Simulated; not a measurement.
# H2Dy, PBE: a self-consistent calculation at fixed positions

Program: an electronic-structure code (development build), plane waves with its own PAW datasets. The cell is a known structure type with other elements put in, at an estimated volume. It was generated, and needn't be a real material.

## Input

Lengths are in Å, energies in eV and positions fractional. Keys for the starting density, mixing and convergence are left out.

```yaml
crystal:
  lattice:
    - [1.734449, 3.004153, 0.0]
    - [-1.734449, 3.004153, 0.0]
    - [0.0, 0.0, 4.264965]
  atoms:
    - { symbol: H, position: [0.3333, 0.3334, 0.5] }
    - { symbol: H, position: [0.6666, 0.6667, 0.5] }
    - { symbol: Dy, position: [0.0, 0.0, 0.0] }
kpoints:
  mp_grid: { grid: [6, 6, 4], shift: [0.0, 0.0, 0.5] }
magnetization:
  spin_polarized: false
scf:
  occupations: { method: fermi_dirac }
  lower_state_search: "off"
hamiltonian:
  pseudopotentials: { kind: paw }
  xc: pbe
basis:
  ecutwfc: 420
```

## Result

- Free energy: -10632.8539 eV per cell, -3544.2846 eV per atom (its zero depends on the PAW datasets)
- Energy extrapolated to zero smearing: -10632.4815 eV per cell
- Valence electrons: 22
- k-points at the start of the run: 26
- Spin: not polarised

Electrons near each atom are the smooth valence density's integral over a sphere (radii in Å: H 0.66, Dy 1.40). The spheres may overlap, only waves up to 11 Å⁻¹ are summed, and the values aren't ionic charges.

| Atom | Electrons |
|---|---|
| H 1 | 0.53 |
| H 2 | 0.53 |
| Dy 3 | 17.84 |

Long-wave Fourier components of the smooth valence density, as the integral over the cell of the density times exp(-iG·r), in electrons:

| h k l | d, Å | Re | Im |
|---|---|---|---|
| 0 0 1 | 4.265 | 13.8 | 0.00 |
| 1 0 0 | 3.004 | 11.9 | 0.00 |
| 0 1 0 | 3.004 | 11.9 | 0.00 |
| 1 1 0 | 3.004 | 11.9 | 0.00 |
| 1 0 1 | 2.456 | 11.4 | 0.00 |
| 1 0 -1 | 2.456 | 11.4 | 0.00 |
| 0 1 1 | 2.456 | 11.4 | 0.00 |
| 0 1 -1 | 2.456 | 11.4 | 0.00 |
| 1 1 1 | 2.456 | 11.4 | 0.00 |
| 1 1 -1 | 2.456 | 11.4 | 0.00 |
| 0 0 2 | 2.132 | 10.4 | 0.00 |
| 1 0 2 | 1.739 | 6.93 | 0.00 |
| 1 0 -2 | 1.739 | 6.93 | 0.00 |
| 0 1 2 | 1.739 | 6.93 | 0.00 |

This state isn't known to be the ground state. Spin polarisation was switched off, and a magnetic state may lie much lower.
